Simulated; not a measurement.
# Mg2In2, PBE: a self-consistent calculation at fixed positions

Program: an electronic-structure code (development build), plane waves with its own PAW datasets. The cell matches entry 1538230 of the Crystallography Open Database, at 0.971 times its volume per atom.

## Input

Lengths are in Å, energies in eV and positions fractional. Keys for the starting density, mixing and convergence are left out.

```yaml
crystal:
  lattice:
    - [4.535419, 0.0, 0.0]
    - [0.0, 4.535419, 0.0]
    - [0.0, 0.0, 4.349249]
  atoms:
    - { symbol: Mg, position: [0.0, 0.5, 0.5] }
    - { symbol: Mg, position: [0.5, 0.0, 0.5] }
    - { symbol: In, position: [0.0, 0.0, 0.0] }
    - { symbol: In, position: [0.5, 0.5, 0.0] }
kpoints:
  mp_grid: { grid: [4, 4, 4], shift: [0.0, 0.0, 0.5] }
magnetization:
  spin_polarized: false
scf:
  occupations: { method: fermi_dirac }
  lower_state_search: "off"
hamiltonian:
  pseudopotentials: { kind: paw }
  xc: pbe
basis:
  ecutwfc: 420
```

## Result

- Free energy: -15043.5827 eV per cell, -3760.8957 eV per atom (its zero depends on the PAW datasets)
- Energy extrapolated to zero smearing: -15043.5429 eV per cell
- Valence electrons: 46
- k-points at the start of the run: 12
- Spin: not polarised

Electrons near each atom are the smooth valence density's integral over a sphere (radii in Å: Mg 1.40, In 1.40). The spheres may overlap, only waves up to 11 Å⁻¹ are summed, and the values aren't ionic charges.

| Atom | Electrons |
|---|---|
| Mg 1 | 8.88 |
| Mg 2 | 8.88 |
| In 3 | 11.51 |
| In 4 | 11.51 |

Long-wave Fourier components of the smooth valence density, as its integral over the cell times exp(-iG·r), in electrons:

| h k l | d, Å | Re | Im |
|---|---|---|---|
| 0 0 1 | 4.349 | 3.20 | 0.00 |
| 1 1 0 | 3.207 | 1.51 | 0.00 |
| 1 -1 0 | 3.207 | 1.51 | 0.00 |
| 1 1 1 | 2.581 | 26.1 | 0.00 |
| 1 1 -1 | 2.581 | 26.1 | 0.00 |
| 1 -1 1 | 2.581 | 26.1 | 0.00 |
| 1 -1 -1 | 2.581 | 26.1 | 0.00 |
| 0 2 0 | 2.268 | 23.5 | 0.00 |
| 2 0 0 | 2.268 | 23.5 | 0.00 |
| 0 0 2 | 2.175 | 22.6 | 0.00 |
| 0 2 1 | 2.011 | -2.07 | 0.00 |
| 0 2 -1 | 2.011 | -2.07 | 0.00 |
| 2 0 1 | 2.011 | -2.07 | 0.00 |
| 2 0 -1 | 2.011 | -2.07 | 0.00 |

This state isn't known to be the ground state.
